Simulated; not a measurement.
# NbSe2TiS2, r2SCAN: a self-consistent calculation at fixed positions

Program: an electronic-structure code (development build), plane waves with its own PAW datasets. The cell is a stack of two films. It was generated, and needn't be a real material.

## Input

Lengths are in Å, energies in eV and positions fractional. Keys for the starting density, mixing and convergence are left out.

```yaml
crystal:
  lattice:
    - [3.494469, -0.0408, 0.024461]
    - [-1.782568, 2.964927, -0.004179]
    - [0.09101, 0.034592, 12.66092]
  atoms:
    - { symbol: Nb, position: [0.535506, 0.142695, 0.429451], spin: 1.0 }
    - { symbol: Se, position: [0.877168, 0.778812, 0.302024], spin: 0.0 }
    - { symbol: Se, position: [0.174959, 0.454615, 0.06479], spin: 0.0 }
    - { symbol: Ti, position: [0.344487, 0.470018, 0.741727], spin: -1.0 }
    - { symbol: S, position: [0.708626, 0.151406, 0.840814], spin: 0.0 }
    - { symbol: S, position: [0.982007, 0.795407, 0.628989], spin: 0.0 }
kpoints:
  mp_grid: { grid: [6, 6, 2], shift: [0.0, 0.5, 0.5] }
magnetization:
  spin_polarized: true
scf:
  occupations: { method: fermi_dirac }
hamiltonian:
  pseudopotentials: { kind: paw }
  xc: r2scan
basis:
  ecutwfc: 500
```

## Result

- Free energy: -19839.2806 eV per cell, -3306.5468 eV per atom (its zero depends on the PAW datasets)
- Energy extrapolated to zero smearing: -19839.2022 eV per cell
- Valence electrons: 69
- k-points at the start of the run: 36
- Spin: collinear
- Total spin moment of the cell: about -0.6 μB

Electrons near each atom are the smooth valence density's integral over a sphere (radii in Å: Nb 1.40, Se 1.40, Ti 1.40, S 1.32). The spheres may overlap, only waves up to 11 Å⁻¹ are summed, and the values aren't ionic charges. The spin moments are the program's own, from other spheres that don't overlap.

| Atom | Electrons | Spin moment, μB |
|---|---|---|
| Nb 1 | 11.18 | -0.24 |
| Se 2 | 15.14 | 0.02 |
| Se 3 | 14.50 | 0.06 |
| Ti 4 | 11.20 | -0.20 |
| S 5 | 5.48 | 0.01 |
| S 6 | 5.47 | 0.01 |

Long-wave Fourier components of the smooth valence density, as its integral over the cell times exp(-iG·r), in electrons:

| h k l | d, Å | Re | Im |
|---|---|---|---|
| 0 0 1 | 12.660 | -3.31 | -5.78 |
| 0 0 2 | 6.330 | -7.38 | 5.25 |
| 0 0 3 | 4.220 | 13.6 | -19.5 |
| 0 0 4 | 3.165 | 3.28 | -15.2 |
| 1 -1 0 | 3.036 | 5.28 | 3.82 |
| 1 0 0 | 2.974 | 4.10 | -3.78 |
| 1 -1 1 | 2.959 | -9.91 | 15.6 |
| 1 -1 -1 | 2.946 | 5.40 | 18.7 |
| 0 1 0 | 2.944 | -9.09 | 1.46 |
| 1 0 1 | 2.905 | 13.3 | -19.9 |
| 1 0 -1 | 2.885 | -1.71 | -1.82 |
| 0 1 1 | 2.871 | -5.00 | -8.83 |
| 0 1 -1 | 2.864 | -20.5 | 0.50 |
| 1 -1 2 | 2.748 | -3.13 | 3.77 |

This state isn't known to be the ground state.
